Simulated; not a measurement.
# Ca2H2Br2, BLYP: a self-consistent calculation at fixed positions

Program: an electronic-structure code (development build), plane waves with its own PAW datasets. The cell matches entry 9009166 of the Crystallography Open Database, at 0.988 times its volume per atom.

## Input

Lengths are in Å, energies in eV and positions fractional. Keys for the starting density, mixing and convergence are left out.

```yaml
crystal:
  lattice:
    - [3.843024, 0.0, 0.0]
    - [0.0, 3.843024, 0.0]
    - [0.0, 0.0, 7.880292]
  atoms:
    - { symbol: Ca, position: [0.0, 0.5, 0.14] }
    - { symbol: Ca, position: [0.5, 0.0, 0.86] }
    - { symbol: H, position: [0.0, 0.0, 0.0] }
    - { symbol: H, position: [0.5, 0.5, 0.0] }
    - { symbol: Br, position: [0.0, 0.5, 0.67] }
    - { symbol: Br, position: [0.5, 0.0, 0.33] }
kpoints:
  mp_grid: { grid: [5, 5, 3], shift: [0.0, 0.0, 0.0] }
magnetization:
  spin_polarized: false
scf:
  occupations: { method: methfessel_paxton, width: 0.0493 }
  lower_state_search: "off"
hamiltonian:
  pseudopotentials: { kind: paw }
  xc: blyp
total_charge: 1
basis:
  ecutwfc: 420
```

## Result

- Free energy: -9278.9793 eV per cell, -1546.4966 eV per atom (its zero depends on the PAW datasets)
- Energy extrapolated to zero smearing: -9278.9790 eV per cell
- Valence electrons: 35
- k-points at the start of the run: 12
- Spin: not polarised

Electrons near each atom are the smooth valence density's integral over a sphere (radii in Å: Ca 1.40, H 0.66, Br 1.40). The spheres may overlap, only waves up to 11 Å⁻¹ are summed, and the values aren't ionic charges.

| Atom | Electrons |
|---|---|
| Ca 1 | 8.40 |
| Ca 2 | 8.40 |
| H 3 | 0.69 |
| H 4 | 0.69 |
| Br 5 | 5.90 |
| Br 6 | 5.90 |

Long-wave Fourier components of the smooth valence density, as its integral over the cell times exp(-iG·r), in electrons:

| h k l | d, Å | Re | Im |
|---|---|---|---|
| 0 0 1 | 7.880 | 7.34 | 0.00 |
| 0 0 2 | 3.940 | -5.18 | 0.00 |
| 0 1 1 | 3.454 | 0.00 | 3.32 |
| 0 1 -1 | 3.454 | 0.00 | -3.32 |
| 1 0 1 | 3.454 | 0.00 | -3.32 |
| 1 0 -1 | 3.454 | 0.00 | 3.32 |
| 0 1 2 | 2.751 | 0.00 | 14.3 |
| 0 1 -2 | 2.751 | 0.00 | -14.3 |
| 1 0 2 | 2.751 | 0.00 | -14.3 |
| 1 0 -2 | 2.751 | 0.00 | 14.3 |
| 1 1 0 | 2.717 | -13.3 | 0.00 |
| 1 -1 0 | 2.717 | -13.3 | 0.00 |
| 0 0 3 | 2.627 | -3.13 | 0.00 |
| 1 1 1 | 2.569 | -2.96 | 0.00 |

This state isn't known to be the ground state.
